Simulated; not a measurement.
# O4Mn4Cs4, PBE +U: a self-consistent calculation at fixed positions

Program: an electronic-structure code (development build), plane waves with its own PAW datasets. The cell is a known structure type with other elements put in, at an estimated volume. It was generated, and needn't be a real material.

## Input

Lengths are in Å, energies in eV and positions fractional. Keys for the starting density, mixing and convergence are left out.

```yaml
crystal:
  lattice:
    - [5.99171529, 0.0, -5.16593683]
    - [2.99585764, -5.19945534, 0.0]
    - [5.99171529, 0.0, 5.16593683]
  atoms:
    - { symbol: O, position: [0.31195, 0.2522, 0.56195] }
    - { symbol: O, position: [0.81195, 0.2522, 0.06195] }
    - { symbol: O, position: [0.18805, 0.7478, 0.93805] }
    - { symbol: O, position: [0.68805, 0.7478, 0.43805] }
    - { symbol: Mn, position: [0.0, 0.0, 0.0] }
    - { symbol: Mn, position: [0.5, 0.0, 0.5] }
    - { symbol: Mn, position: [0.25, 0.0, 0.75] }
    - { symbol: Mn, position: [0.75, 0.0, 0.25] }
    - { symbol: Cs, position: [0.03925, 0.343, 0.28925] }
    - { symbol: Cs, position: [0.53925, 0.343, 0.78925] }
    - { symbol: Cs, position: [0.46075, 0.657, 0.21075] }
    - { symbol: Cs, position: [0.96075, 0.657, 0.71075] }
kpoints:
  mp_grid: { grid: [3, 4, 3], shift: [0.0, 0.0, 0.0] }
magnetization:
  spin_polarized: true
scf:
  occupations: { method: fermi_dirac }
hamiltonian:
  pseudopotentials: { kind: paw }
  xc: pbe
  hubbard:
    projectors: all-electron-ortho-atomic
    sites: [{ species: Mn, l: d, u_eff: 5.74 }]
basis:
  ecutwfc: 420
```

## Result

- Free energy: -40541.1739 eV per cell, -3378.4312 eV per atom (its zero depends on the PAW datasets)
- Energy extrapolated to zero smearing: -40541.1581 eV per cell
- Valence electrons: 120
- k-points at the start of the run: 19 (the crystal's symmetry wasn't imposed)
- Spin: collinear
- Total spin moment of the cell: about 0.0 μB

Electrons near each atom are the smooth valence density's integral over a sphere (radii in Å: O 0.95, Mn 1.40, Cs 1.40). The spheres may overlap, only waves up to 11 Å⁻¹ are summed, and the values aren't ionic charges. The spin moments are the program's own, from other spheres that don't overlap.

| Atom | Electrons | Spin moment, μB |
|---|---|---|
| O 1 | 5.73 | 0.00 |
| O 2 | 5.73 | 0.00 |
| O 3 | 5.73 | 0.00 |
| O 4 | 5.73 | 0.00 |
| Mn 5 | 14.89 | 3.35 |
| Mn 6 | 14.89 | 3.35 |
| Mn 7 | 14.89 | -3.35 |
| Mn 8 | 14.89 | -3.35 |
| Cs 9 | 6.71 | 0.00 |
| Cs 10 | 6.71 | 0.00 |
| Cs 11 | 6.71 | 0.00 |
| Cs 12 | 6.71 | 0.00 |

Long-wave Fourier components of the smooth valence density, as its integral over the cell times exp(-iG·r), in electrons:

| h k l | d, Å | Re | Im |
|---|---|---|---|
| 0 1 0 | 5.199 | 38.2 | 0.00 |
| 1 0 1 | 5.192 | 56.4 | 0.00 |
| 1 1 1 | 5.192 | 56.4 | 0.00 |
| 1 1 -1 | 3.665 | 34.2 | 0.00 |
| 1 -1 -1 | 3.665 | -34.2 | 0.00 |
| 0 0 2 | 3.662 | -0.40 | 0.00 |
| 2 0 0 | 3.662 | 0.40 | 0.00 |
| 0 1 2 | 3.662 | 0.39 | 0.00 |
| 2 1 0 | 3.662 | -0.40 | 0.00 |
| 1 -1 1 | 3.000 | 40.0 | 0.00 |
| 1 2 1 | 3.000 | 40.0 | 0.00 |
| 2 1 2 | 2.996 | 71.3 | 0.00 |
| 0 2 0 | 2.600 | 18.0 | 0.00 |
| 2 0 2 | 2.596 | 32.7 | 0.00 |

This state isn't known to be the ground state.
